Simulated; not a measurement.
# Se4I4As4, r2SCAN: a self-consistent calculation at fixed positions

Program: an electronic-structure code (development build), plane waves with its own PAW datasets. The cell is a crystal's, with a point defect. It was generated, and needn't be a real material.

## Input

Lengths are in Å, energies in eV and positions fractional. Keys for the starting density, mixing and convergence are left out.

```yaml
crystal:
  lattice:
    - [8.880965, 0.033277, 0.021516]
    - [0.015771, 4.199878, 0.024452]
    - [-0.639132, 0.054444, 9.940358]
  atoms:
    - { symbol: Se, position: [0.10528, 0.037139, 0.179326] }
    - { symbol: Se, position: [0.402513, 0.51295, 0.330087] }
    - { symbol: Se, position: [0.910018, 0.976873, 0.804993] }
    - { symbol: I, position: [0.608692, 0.431871, 0.679632] }
    - { symbol: I, position: [0.278501, 0.487293, 0.918857] }
    - { symbol: Se, position: [0.23235, 0.000997, 0.581693] }
    - { symbol: I, position: [0.730225, 0.497394, 0.085842] }
    - { symbol: I, position: [0.776958, 0.014188, 0.416069] }
    - { symbol: As, position: [0.351655, 0.139931, 0.132564] }
    - { symbol: As, position: [0.134565, 0.669823, 0.367959] }
    - { symbol: As, position: [0.640928, 0.853232, 0.864781] }
    - { symbol: As, position: [0.856337, 0.369408, 0.627358] }
kpoints:
  mp_grid: { grid: [2, 4, 2], shift: [0.5, 0.5, 0.0] }
magnetization:
  spin_polarized: false
scf:
  occupations: { method: fermi_dirac }
  lower_state_search: "off"
hamiltonian:
  pseudopotentials: { kind: paw }
  xc: r2scan
basis:
  ecutwfc: 500
```

## Result

- Free energy: -71481.5848 eV per cell, -5956.7987 eV per atom (its zero depends on the PAW datasets)
- Energy extrapolated to zero smearing: -71481.5432 eV per cell
- Valence electrons: 192
- k-points at the start of the run: 8
- Spin: not polarised

Electrons near each atom are the smooth valence density's integral over a sphere (radii in Å: Se 1.40, I 1.40, As 1.40). The spheres may overlap, only waves up to 11 Å⁻¹ are summed, and the values aren't ionic charges.

| Atom | Electrons |
|---|---|
| Se 1 | 15.10 |
| Se 2 | 14.90 |
| Se 3 | 14.92 |
| I 4 | 15.26 |
| I 5 | 15.07 |
| Se 6 | 14.76 |
| I 7 | 15.02 |
| I 8 | 15.07 |
| As 9 | 13.94 |
| As 10 | 13.80 |
| As 11 | 13.83 |
| As 12 | 14.12 |

Long-wave Fourier components of the smooth valence density, as the integral over the cell of the density times exp(-iG·r), in electrons:

| h k l | d, Å | Re | Im |
|---|---|---|---|
| 0 0 1 | 9.941 | -2.52 | 0.46 |
| 1 0 0 | 8.864 | 0.52 | 0.52 |
| 1 0 -1 | 6.829 | 22.2 | -1.66 |
| 1 0 1 | 6.422 | -43.1 | -2.82 |
| 0 0 2 | 4.971 | -11.6 | -1.23 |
| 1 0 -2 | 4.455 | -3.79 | -0.09 |
| 2 0 0 | 4.432 | -44.1 | 1.16 |
| 1 0 2 | 4.226 | -1.09 | -4.44 |
| 0 1 0 | 4.200 | 2.14 | -5.67 |
| 2 0 -1 | 4.144 | 0.13 | -2.82 |
| 2 0 1 | 3.958 | -1.08 | -1.33 |
| 0 1 1 | 3.885 | -2.71 | 0.46 |
| 0 1 -1 | 3.853 | -4.62 | -0.11 |
| 1 1 0 | 3.807 | 29.3 | -0.58 |

This state isn't known to be the ground state.
